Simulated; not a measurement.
# ICsS2, PBEsol: a self-consistent calculation at fixed positions

Program: an electronic-structure code (development build), plane waves with its own PAW datasets. The cell is a known structure type with other elements put in, at an estimated volume. It was generated, and needn't be a real material.

## Input

Lengths are in Å, energies in eV and positions fractional. Keys for the starting density, mixing and convergence are left out.

```yaml
crystal:
  lattice:
    - [5.298498, 0.0, 0.0]
    - [1.753852, 4.99981, 0.0]
    - [1.753852, 1.243398, 4.842734]
  atoms:
    - { symbol: I, position: [0.5, 0.5, 0.5] }
    - { symbol: Cs, position: [0.0, 0.0, 0.0] }
    - { symbol: S, position: [0.2913, 0.2913, 0.2913] }
    - { symbol: S, position: [0.7087, 0.7087, 0.7087] }
kpoints:
  mp_grid: { grid: [4, 4, 4], shift: [0.5, 0.5, 0.5] }
magnetization:
  spin_polarized: false
scf:
  occupations: { method: fermi_dirac, width: 0.016 }
  lower_state_search: "off"
hamiltonian:
  pseudopotentials: { kind: paw }
  xc: pbesol
basis:
  ecutwfc: 420
```

## Result

- Free energy: -14788.0257 eV per cell, -3697.0064 eV per atom (its zero depends on the PAW datasets)
- Energy extrapolated to zero smearing: -14788.0224 eV per cell
- Valence electrons: 38
- k-points at the start of the run: 10
- Spin: not polarised

Electrons near each atom are the smooth valence density's integral over a sphere (radii in Å: I 1.40, Cs 1.40, S 1.32). The spheres may overlap, only waves up to 11 Å⁻¹ are summed, and the values aren't ionic charges.

| Atom | Electrons |
|---|---|
| I 1 | 14.97 |
| Cs 2 | 6.70 |
| S 3 | 5.12 |
| S 4 | 5.12 |

Long-wave Fourier components of the smooth valence density, as its integral over the cell times exp(-iG·r), in electrons:

| h k l | d, Å | Re | Im |
|---|---|---|---|
| 0 0 1 | 4.843 | -10.0 | 0.00 |
| 0 1 0 | 4.843 | -10.0 | 0.00 |
| 1 0 0 | 4.843 | -10.0 | 0.00 |
| 0 1 1 | 3.951 | 10.2 | 0.00 |
| 1 0 1 | 3.951 | 10.2 | 0.00 |
| 1 1 0 | 3.951 | 10.2 | 0.00 |
| 1 1 1 | 3.944 | -2.24 | 0.00 |
| 0 1 -1 | 3.064 | 18.6 | 0.00 |
| 1 0 -1 | 3.064 | 18.6 | 0.00 |
| 1 -1 0 | 3.064 | 18.6 | 0.00 |
| 1 1 -1 | 2.590 | -7.63 | 0.00 |
| 1 -1 1 | 2.590 | -7.63 | 0.00 |
| 1 -1 -1 | 2.590 | -7.63 | 0.00 |
| 2 1 1 | 2.584 | 12.7 | 0.00 |

This state isn't known to be the ground state.
